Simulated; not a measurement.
# Ca2GeSnCd2S8, r2SCAN: a self-consistent calculation at fixed positions

Program: an electronic-structure code (development build), plane waves with its own PAW datasets. The cell is a crystal's, with a point defect. It was generated, and needn't be a real material.

## Input

Lengths are in Å, energies in eV and positions fractional. Keys for the starting density, mixing and convergence are left out.

```yaml
crystal:
  lattice:
    - [-10.464712, 0.033444, 0.13981]
    - [-0.027216, -4.96039, 2.936087]
    - [-0.060366, 5.054201, 3.084523]
  atoms:
    - { symbol: Ca, position: [0.99855, 0.001752, 0.996972] }
    - { symbol: Ca, position: [0.500711, 0.990724, 0.988494] }
    - { symbol: Ge, position: [0.755452, 0.734894, 0.292251] }
    - { symbol: Sn, position: [0.257102, 0.277614, 0.719743] }
    - { symbol: Cd, position: [0.747643, 0.395643, 0.730597] }
    - { symbol: Cd, position: [0.254093, 0.724285, 0.381278] }
    - { symbol: S, position: [0.926862, 0.535863, 0.081535] }
    - { symbol: S, position: [0.07019, 0.091608, 0.535519] }
    - { symbol: S, position: [0.581992, 0.544462, 0.081257] }
    - { symbol: S, position: [0.425042, 0.077602, 0.519499] }
    - { symbol: S, position: [0.75064, 0.107481, 0.290867] }
    - { symbol: S, position: [0.253331, 0.293424, 0.093369] }
    - { symbol: S, position: [0.75162, 0.804205, 0.67593] }
    - { symbol: S, position: [0.250146, 0.693987, 0.812887] }
kpoints:
  mp_grid: { grid: [2, 4, 4], shift: [0.0, 0.5, 0.5] }
magnetization:
  spin_polarized: true
scf:
  occupations: { method: cold, width: 0.1459 }
hamiltonian:
  pseudopotentials: { kind: paw }
  xc: r2scan
total_charge: 1
basis:
  ecutwfc: 500
```

## Result

- Free energy: -37786.4704 eV per cell, -2699.0336 eV per atom (its zero depends on the PAW datasets)
- Energy extrapolated to zero smearing: -37786.4798 eV per cell
- Valence electrons: 135
- k-points at the start of the run: 16
- Spin: collinear, with every site's spin moment under 0.01 μB

Electrons near each atom are the smooth valence density's integral over a sphere (radii in Å: Ca 1.40, Ge 1.40, Sn 1.40, Cd 1.40, S 1.32). The spheres may overlap, only waves up to 11 Å⁻¹ are summed, and the values aren't ionic charges.

| Atom | Electrons |
|---|---|
| Ca 1 | 8.26 |
| Ca 2 | 8.25 |
| Ge 3 | 13.69 |
| Sn 4 | 13.14 |
| Cd 5 | 18.81 |
| Cd 6 | 18.85 |
| S 7 | 5.38 |
| S 8 | 5.37 |
| S 9 | 5.38 |
| S 10 | 5.59 |
| S 11 | 5.51 |
| S 12 | 5.67 |
| S 13 | 5.45 |
| S 14 | 5.49 |

Long-wave Fourier components of the smooth valence density, as its integral over the cell times exp(-iG·r), in electrons:

| h k l | d, Å | Re | Im |
|---|---|---|---|
| 1 0 0 | 10.461 | -0.72 | 0.66 |
| 2 0 0 | 5.231 | -49.5 | 2.47 |
| 0 0 1 | 5.227 | -3.14 | 3.95 |
| 0 1 0 | 5.090 | -2.62 | 6.59 |
| 0 1 -1 | 5.005 | -31.7 | 0.40 |
| 1 0 1 | 4.728 | -1.12 | 7.47 |
| 1 0 -1 | 4.626 | 1.88 | 9.01 |
| 1 1 0 | 4.614 | 0.14 | -9.62 |
| 1 -1 0 | 4.540 | -0.02 | -9.01 |
| 1 -1 1 | 4.526 | 20.0 | 0.31 |
| 1 1 -1 | 4.505 | -19.3 | -0.64 |
| 2 0 1 | 3.749 | 28.9 | -6.63 |
| 2 1 0 | 3.686 | 27.3 | -8.39 |
| 2 0 -1 | 3.648 | 26.5 | 4.27 |

This state isn't known to be the ground state.
